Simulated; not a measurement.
# Na4Cu2Cl4Br4, r2SCAN: a self-consistent calculation at fixed positions

Program: an electronic-structure code (development build), plane waves with its own PAW datasets. The cell is a known structure type with other elements put in, at an estimated volume. It was generated, and needn't be a real material.

## Input

Lengths are in Å, energies in eV and positions fractional. Keys for the starting density, mixing and convergence are left out.

```yaml
crystal:
  lattice:
    - [0.0, 6.732283, 0.0]
    - [7.554064, -3.366141, 0.0]
    - [0.0, 0.0, -6.749016]
  atoms:
    - { symbol: Na, position: [0.3672, 0.7344, 0.0] }
    - { symbol: Na, position: [0.1328, 0.2656, 0.5] }
    - { symbol: Na, position: [0.6328, 0.2656, 0.0] }
    - { symbol: Na, position: [0.8672, 0.7344, 0.5] }
    - { symbol: Cu, position: [0.0, 0.0, 0.0] }
    - { symbol: Cu, position: [0.5, 0.0, 0.5] }
    - { symbol: Cl, position: [0.221, 0.0, 0.779] }
    - { symbol: Cl, position: [0.279, 0.0, 0.279] }
    - { symbol: Cl, position: [0.779, 0.0, 0.221] }
    - { symbol: Cl, position: [0.721, 0.0, 0.721] }
    - { symbol: Br, position: [0.1555, 0.311, 0.0] }
    - { symbol: Br, position: [0.3445, 0.689, 0.5] }
    - { symbol: Br, position: [0.8445, 0.689, 0.0] }
    - { symbol: Br, position: [0.6555, 0.311, 0.5] }
kpoints:
  mp_grid: { grid: [3, 3, 3], shift: [0.0, 0.5, 0.0] }
magnetization:
  spin_polarized: false
scf:
  occupations: { method: fermi_dirac, width: 0.0258 }
  lower_state_search: "off"
hamiltonian:
  pseudopotentials: { kind: paw }
  xc: r2scan
basis:
  ecutwfc: 500
```

## Result

- Free energy: -34738.8401 eV per cell, -2481.3457 eV per atom (its zero depends on the PAW datasets)
- Energy extrapolated to zero smearing: -34738.8258 eV per cell
- Valence electrons: 130
- k-points at the start of the run: 8
- Spin: not polarised

Electrons near each atom are the smooth valence density's integral over a sphere (radii in Å: Na 1.40, Cu 1.40, Cl 1.28, Br 1.40). The spheres may overlap, only waves up to 11 Å⁻¹ are summed, and the values aren't ionic charges.

| Atom | Electrons |
|---|---|
| Na 1 | 8.10 |
| Na 2 | 8.10 |
| Na 3 | 8.10 |
| Na 4 | 8.10 |
| Cu 5 | 19.06 |
| Cu 6 | 19.06 |
| Cl 7 | 6.36 |
| Cl 8 | 6.36 |
| Cl 9 | 6.36 |
| Cl 10 | 6.36 |
| Br 11 | 6.14 |
| Br 12 | 6.14 |
| Br 13 | 6.14 |
| Br 14 | 6.14 |

Long-wave Fourier components of the smooth valence density, as its integral over the cell times exp(-iG·r), in electrons:

| h k l | d, Å | Re | Im |
|---|---|---|---|
| 0 1 0 | 7.554 | 48.8 | 0.00 |
| 1 0 1 | 4.545 | 24.4 | 0.00 |
| 1 0 -1 | 4.545 | 24.4 | 0.00 |
| 1 -1 1 | 4.545 | 24.4 | 0.00 |
| 1 -1 -1 | 4.545 | 24.4 | 0.00 |
| 0 2 0 | 3.777 | 9.94 | 0.00 |
| 1 1 1 | 3.462 | 39.2 | 0.00 |
| 1 1 -1 | 3.462 | 39.2 | 0.00 |
| 1 -2 1 | 3.462 | 39.2 | 0.00 |
| 1 -2 -1 | 3.462 | 39.2 | 0.00 |
| 0 0 2 | 3.374 | 56.5 | 0.00 |
| 2 -1 0 | 3.366 | 56.5 | 0.00 |
| 0 1 2 | 3.081 | 8.53 | 0.00 |
| 0 1 -2 | 3.081 | 8.53 | 0.00 |

This state isn't known to be the ground state.
